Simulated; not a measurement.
# CeN, revPBE: a self-consistent calculation at fixed positions

Program: an electronic-structure code (development build), plane waves with its own PAW datasets. The cell is a known structure type with other elements put in, then strained and with its atoms displaced. It was generated, and needn't be a real material.

## Input

Lengths are in Å, energies in eV and positions fractional. Keys for the starting density, mixing and convergence are left out.

```yaml
crystal:
  lattice:
    - [0.011991, 2.634506, 2.560196]
    - [2.71349, -0.071266, 2.643453]
    - [2.656383, 2.660657, -0.014159]
  atoms:
    - { symbol: Ce, position: [0.957125, 0.991546, 0.01367] }
    - { symbol: "N", position: [0.498308, 0.478038, 0.494571] }
kpoints:
  mp_grid: { grid: [6, 6, 6], shift: [0.5, 0.5, 0.0] }
magnetization:
  spin_polarized: false
scf:
  occupations: { method: fermi_dirac }
  lower_state_search: "off"
hamiltonian:
  pseudopotentials: { kind: paw }
  xc: revpbe
basis:
  ecutwfc: 420
```

## Result

- Free energy: -6970.3118 eV per cell, -3485.1559 eV per atom (its zero depends on the PAW datasets)
- Energy extrapolated to zero smearing: -6970.2320 eV per cell
- Valence electrons: 17
- k-points at the start of the run: 108
- Spin: not polarised

Electrons near each atom are the smooth valence density's integral over a sphere (radii in Å: Ce 1.40, N 1.02). The spheres may overlap, only waves up to 11 Å⁻¹ are summed, and the values aren't ionic charges.

| Atom | Electrons |
|---|---|
| Ce 1 | 9.29 |
| N 2 | 4.67 |

Long-wave Fourier components of the smooth valence density, as its integral over the cell times exp(-iG·r), in electrons:

| h k l | d, Å | Re | Im |
|---|---|---|---|
| 0 1 0 | 3.149 | 1.34 | -0.24 |
| 0 0 1 | 3.061 | 1.17 | -0.53 |
| 1 1 1 | 3.039 | 1.08 | 0.46 |
| 1 0 0 | 3.019 | 0.96 | 1.20 |
| 1 0 1 | 2.682 | 6.76 | 0.81 |
| 0 1 1 | 2.678 | 6.76 | 0.43 |
| 1 1 0 | 2.607 | 6.28 | 1.54 |
| 1 -1 0 | 1.910 | 2.96 | 0.02 |
| 0 1 -1 | 1.904 | 2.94 | 0.34 |
| 1 2 1 | 1.892 | 2.76 | 0.88 |
| 1 1 2 | 1.880 | 2.78 | 0.54 |
| 1 0 -1 | 1.845 | 2.56 | 0.29 |
| 2 1 1 | 1.836 | 2.43 | 0.76 |
| 1 -1 1 | 1.641 | -0.95 | 0.16 |

This state isn't known to be the ground state.
